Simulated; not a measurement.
# SnF2N2H4, r2SCAN: a self-consistent calculation at fixed positions

Program: an electronic-structure code (development build), plane waves with its own PAW datasets. The cell is strained, with displaced atoms. It was generated, and needn't be a real material.

## Input

Lengths are in Å, energies in eV and positions fractional. Keys for the starting density, mixing and convergence are left out.

```yaml
crystal:
  lattice:
    - [-0.014182, 3.250227, -0.002791]
    - [5.35206, -1.648454, 0.015531]
    - [1.351928, -0.00179, -4.847627]
  atoms:
    - { symbol: Sn, position: [0.015917, 0.00531, 0.982871] }
    - { symbol: F, position: [0.863415, 0.750954, 0.764524] }
    - { symbol: F, position: [0.108206, 0.246311, 0.253803] }
    - { symbol: "N", position: [0.618118, 0.236844, 0.76599] }
    - { symbol: "N", position: [0.397428, 0.776878, 0.253498] }
    - { symbol: H, position: [0.633669, 0.205191, 0.582683] }
    - { symbol: H, position: [0.376699, 0.774134, 0.431764] }
    - { symbol: H, position: [0.679545, 0.402565, 0.774631] }
    - { symbol: H, position: [0.27008, 0.596064, 0.216765] }
kpoints:
  mp_grid: { grid: [6, 4, 4], shift: [0.0, 0.0, 0.0] }
magnetization:
  spin_polarized: false
scf:
  occupations: { method: fermi_dirac }
  lower_state_search: "off"
hamiltonian:
  pseudopotentials: { kind: paw }
  xc: r2scan
basis:
  ecutwfc: 500
```

## Result

- Free energy: -8494.1247 eV per cell, -943.7916 eV per atom (its zero depends on the PAW datasets)
- Energy extrapolated to zero smearing: -8494.1247 eV per cell
- Valence electrons: 42
- k-points at the start of the run: 52
- Spin: not polarised

Electrons near each atom are the smooth valence density's integral over a sphere (radii in Å: Sn 1.40, F 0.96, N 1.02, H 0.66). The spheres may overlap, only waves up to 11 Å⁻¹ are summed, and the values aren't ionic charges.

| Atom | Electrons |
|---|---|
| Sn 1 | 12.48 |
| F 2 | 6.76 |
| F 3 | 6.72 |
| N 4 | 5.52 |
| N 5 | 5.42 |
| H 6 | 1.01 |
| H 7 | 1.21 |
| H 8 | 1.20 |
| H 9 | 0.92 |

Long-wave Fourier components of the smooth valence density, as its integral over the cell times exp(-iG·r), in electrons:

| h k l | d, Å | Re | Im |
|---|---|---|---|
| 0 1 0 | 5.152 | 11.4 | -0.41 |
| 0 0 1 | 4.851 | 10.4 | 1.05 |
| 0 1 1 | 4.121 | 6.79 | 0.47 |
| 0 1 -1 | 3.139 | 10.8 | -0.62 |
| 1 -1 0 | 3.107 | 9.60 | 0.14 |
| 1 0 0 | 3.092 | 9.62 | 0.14 |
| 1 -1 -1 | 2.716 | -4.86 | -2.64 |
| 1 0 1 | 2.709 | -4.57 | 0.13 |
| 0 2 1 | 2.577 | 7.95 | 0.12 |
| 0 2 0 | 2.576 | -9.56 | -0.23 |
| 1 -1 1 | 2.528 | 19.7 | 0.19 |
| 1 0 -1 | 2.516 | 19.1 | -0.20 |
| 0 1 2 | 2.461 | 5.89 | 1.45 |
| 0 0 2 | 2.426 | -9.06 | 3.16 |

This state isn't known to be the ground state.
